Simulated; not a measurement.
# In6Ho2, PBE: a self-consistent calculation at fixed positions

Program: an electronic-structure code (development build), plane waves with its own PAW datasets. The cell matches entry 2310947 of the Crystallography Open Database, at 0.961 times its volume per atom.

## Input

Lengths are in Å, energies in eV and positions fractional. Keys for the starting density, mixing and convergence are left out.

```yaml
crystal:
  lattice:
    - [4.50920351, 0.0, 4.50920351]
    - [0.0, 4.50920351, 0.0]
    - [4.50920351, 0.0, -4.50920351]
  atoms:
    - { symbol: In, position: [0.25, 0.5, 0.75] }
    - { symbol: In, position: [0.75, 0.5, 0.25] }
    - { symbol: In, position: [0.0, 0.0, 0.5] }
    - { symbol: In, position: [0.5, 0.0, 0.0] }
    - { symbol: In, position: [0.25, 0.5, 0.25] }
    - { symbol: In, position: [0.75, 0.5, 0.75] }
    - { symbol: Ho, position: [0.0, 0.0, 0.0], spin: 4.0 }
    - { symbol: Ho, position: [0.5, 0.0, 0.5], spin: 4.0 }
kpoints:
  mp_grid: { grid: [3, 4, 3], shift: [0.0, 0.5, 0.0] }
magnetization:
  spin_polarized: true
scf:
  occupations: { method: gaussian, width: 0.0226 }
hamiltonian:
  pseudopotentials: { kind: paw }
  xc: pbe
basis:
  ecutwfc: 420
```

## Result

- Free energy: -56228.4621 eV per cell, -7028.5578 eV per atom (its zero depends on the PAW datasets)
- Energy extrapolated to zero smearing: -56228.4607 eV per cell
- Valence electrons: 120
- k-points at the start of the run: 18 (the crystal's symmetry wasn't imposed)
- Spin: collinear
- Total spin moment of the cell: about 7.2 μB

Electrons near each atom are the smooth valence density's integral over a sphere (radii in Å: In 1.40, Ho 1.40). The spheres may overlap, only waves up to 11 Å⁻¹ are summed, and the values aren't ionic charges. The spin moments are the program's own, from other spheres that don't overlap.

| Atom | Electrons | Spin moment, μB |
|---|---|---|
| In 1 | 11.54 | -0.01 |
| In 2 | 11.54 | -0.01 |
| In 3 | 11.54 | 0.01 |
| In 4 | 11.54 | 0.01 |
| In 5 | 11.54 | 0.00 |
| In 6 | 11.54 | 0.00 |
| Ho 7 | 18.99 | 3.55 |
| Ho 8 | 18.99 | 3.55 |

Long-wave Fourier components of the smooth valence density, as its integral over the cell times exp(-iG·r), in electrons:

| h k l | d, Å | Re | Im |
|---|---|---|---|
| 0 1 0 | 4.509 | 13.7 | 0.00 |
| 1 0 1 | 4.509 | 13.8 | 0.00 |
| 1 0 -1 | 4.509 | 13.8 | 0.00 |
| 0 0 2 | 3.188 | 12.1 | 0.00 |
| 1 1 1 | 3.188 | 12.1 | 0.00 |
| 1 1 -1 | 3.188 | 12.1 | 0.00 |
| 1 -1 1 | 3.188 | 12.1 | 0.00 |
| 1 -1 -1 | 3.188 | 12.1 | 0.00 |
| 2 0 0 | 3.188 | 12.1 | 0.00 |
| 0 1 2 | 2.603 | 63.6 | 0.00 |
| 0 1 -2 | 2.603 | 63.6 | 0.00 |
| 2 1 0 | 2.603 | 63.6 | 0.00 |
| 2 -1 0 | 2.603 | 63.6 | 0.00 |
| 0 2 0 | 2.255 | 54.6 | 0.00 |

This state isn't known to be the ground state. An open f shell has many self-consistent states, and a run often ends in a higher one.
